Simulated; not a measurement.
# Sb10Ti4, PBE: a self-consistent calculation at fixed positions

Program: an electronic-structure code (development build), plane waves with its own PAW datasets. The cell is a known structure type with other elements put in, then strained and with its atoms displaced. It was generated, and needn't be a real material.

## Input

Lengths are in Å, energies in eV and positions fractional. Keys for the starting density, mixing and convergence are left out.

```yaml
crystal:
  lattice:
    - [10.331146, 0.005745, 0.042027]
    - [0.005745, 10.82214, 0.094759]
    - [0.012594, 0.028396, 3.194219]
  atoms:
    - { symbol: Sb, position: [0.018261, 0.503931, 0.871995] }
    - { symbol: Sb, position: [0.476214, 0.982146, 0.062831] }
    - { symbol: Ti, position: [0.176527, 0.697321, 0.625554] }
    - { symbol: Ti, position: [0.308749, 0.182208, 0.413461] }
    - { symbol: Ti, position: [0.829287, 0.328407, 0.585526] }
    - { symbol: Ti, position: [0.675179, 0.845317, 0.407837] }
    - { symbol: Sb, position: [0.103522, 0.182424, 0.957109] }
    - { symbol: Sb, position: [0.787209, 0.067023, 0.845159] }
    - { symbol: Sb, position: [0.955739, 0.772594, 0.079652] }
    - { symbol: Sb, position: [0.200947, 0.96617, 0.991662] }
    - { symbol: Sb, position: [0.553118, 0.306268, 0.03815] }
    - { symbol: Sb, position: [0.323661, 0.452947, 0.035631] }
    - { symbol: Sb, position: [0.428634, 0.688406, 0.963369] }
    - { symbol: Sb, position: [0.710071, 0.589064, 0.052164] }
kpoints:
  mp_grid: { grid: [2, 2, 6], shift: [0.0, 0.0, 0.5] }
magnetization:
  spin_polarized: false
scf:
  occupations: { method: fermi_dirac }
  lower_state_search: "off"
hamiltonian:
  pseudopotentials: { kind: paw }
  xc: pbe
basis:
  ecutwfc: 420
```

## Result

- Free energy: -74840.8301 eV per cell, -5345.7736 eV per atom (its zero depends on the PAW datasets)
- Energy extrapolated to zero smearing: -74840.5733 eV per cell
- Valence electrons: 198
- k-points at the start of the run: 12
- Spin: not polarised

Electrons near each atom are the smooth valence density's integral over a sphere (radii in Å: Sb 1.40, Ti 1.40). The spheres may overlap, only waves up to 11 Å⁻¹ are summed, and the values aren't ionic charges.

| Atom | Electrons |
|---|---|
| Sb 1 | 13.10 |
| Sb 2 | 13.12 |
| Ti 3 | 10.74 |
| Ti 4 | 10.87 |
| Ti 5 | 10.52 |
| Ti 6 | 10.62 |
| Sb 7 | 13.32 |
| Sb 8 | 13.00 |
| Sb 9 | 13.08 |
| Sb 10 | 13.25 |
| Sb 11 | 13.03 |
| Sb 12 | 13.11 |
| Sb 13 | 13.13 |
| Sb 14 | 13.00 |

Long-wave Fourier components of the smooth valence density, as its integral over the cell times exp(-iG·r), in electrons:

| h k l | d, Å | Re | Im |
|---|---|---|---|
| 0 1 0 | 10.821 | 0.78 | 3.24 |
| 1 0 0 | 10.331 | -2.21 | -9.28 |
| 1 1 0 | 7.476 | -7.65 | -1.12 |
| 1 -1 0 | 7.469 | -1.04 | -4.48 |
| 0 2 0 | 5.410 | -2.33 | -8.82 |
| 2 0 0 | 5.165 | -8.92 | -1.20 |
| 1 2 0 | 4.795 | -12.9 | -10.2 |
| 1 -2 0 | 4.791 | 6.26 | 5.87 |
| 2 1 0 | 4.663 | -5.22 | -1.09 |
| 2 -1 0 | 4.660 | -12.3 | -14.0 |
| 2 2 0 | 3.738 | -14.5 | 14.0 |
| 2 -2 0 | 3.734 | -9.23 | -6.84 |
| 0 3 0 | 3.607 | 8.74 | -2.18 |
| 3 0 0 | 3.444 | -2.78 | -14.5 |

This state isn't known to be the ground state.
